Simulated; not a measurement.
# Tl3Pd3Ag3, r2SCAN: a self-consistent calculation at fixed positions

Program: an electronic-structure code (development build), plane waves with its own PAW datasets. The cell is a known structure type with other elements put in, at an estimated volume. It was generated, and needn't be a real material.

## Input

Lengths are in Å, energies in eV and positions fractional. Keys for the starting density, mixing and convergence are left out.

```yaml
crystal:
  lattice:
    - [3.753621, 6.501459, 0.0]
    - [-3.753621, 6.501459, 0.0]
    - [0.0, 0.0, 3.680153]
  atoms:
    - { symbol: Tl, position: [0.245, 0.755, 0.0] }
    - { symbol: Tl, position: [0.755, 0.0, 0.0] }
    - { symbol: Tl, position: [0.0, 0.245, 0.0] }
    - { symbol: Pd, position: [0.0, 0.0, 0.5] }
    - { symbol: Pd, position: [0.3333, 0.3334, 0.0] }
    - { symbol: Pd, position: [0.6667, 0.6666, 0.0] }
    - { symbol: Ag, position: [0.585, 0.415, 0.5] }
    - { symbol: Ag, position: [0.415, 0.0, 0.5] }
    - { symbol: Ag, position: [0.0, 0.585, 0.5] }
kpoints:
  mp_grid: { grid: [3, 3, 5], shift: [0.0, 0.0, 0.5] }
magnetization:
  spin_polarized: false
scf:
  occupations: { method: fermi_dirac, width: 0.0208 }
  lower_state_search: "off"
hamiltonian:
  pseudopotentials: { kind: paw }
  xc: r2scan
basis:
  ecutwfc: 500
```

## Result

- Free energy: -78144.0814 eV per cell, -8682.6757 eV per atom (its zero depends on the PAW datasets)
- Energy extrapolated to zero smearing: -78144.0751 eV per cell
- Valence electrons: 150
- k-points at the start of the run: 12
- Spin: not polarised

Electrons near each atom are the smooth valence density's integral over a sphere (radii in Å: Tl 1.40, Pd 1.40, Ag 1.40). The spheres may overlap, only waves up to 11 Å⁻¹ are summed, and the values aren't ionic charges.

| Atom | Electrons |
|---|---|
| Tl 1 | 11.43 |
| Tl 2 | 11.43 |
| Tl 3 | 11.43 |
| Pd 4 | 17.69 |
| Pd 5 | 17.20 |
| Pd 6 | 17.20 |
| Ag 7 | 17.96 |
| Ag 8 | 17.96 |
| Ag 9 | 17.96 |

Long-wave Fourier components of the smooth valence density, as its integral over the cell times exp(-iG·r), in electrons:

| h k l | d, Å | Re | Im |
|---|---|---|---|
| 0 1 0 | 6.502 | -0.69 | 0.00 |
| 1 0 0 | 6.502 | -0.67 | 0.00 |
| 1 1 0 | 6.502 | -0.67 | 0.00 |
| 1 -1 0 | 3.754 | 14.8 | -11.0 |
| 1 2 0 | 3.754 | 14.8 | -11.0 |
| 2 1 0 | 3.754 | 14.8 | 11.0 |
| 0 0 1 | 3.680 | -4.61 | 0.00 |
| 0 2 0 | 3.251 | 18.8 | 0.00 |
| 2 0 0 | 3.251 | 18.8 | 0.00 |
| 2 2 0 | 3.251 | 18.8 | 0.00 |
| 0 1 1 | 3.203 | -7.18 | 0.00 |
| 0 1 -1 | 3.203 | -7.18 | 0.00 |
| 1 0 1 | 3.203 | -7.16 | 0.00 |
| 1 0 -1 | 3.203 | -7.16 | 0.00 |

This state isn't known to be the ground state.
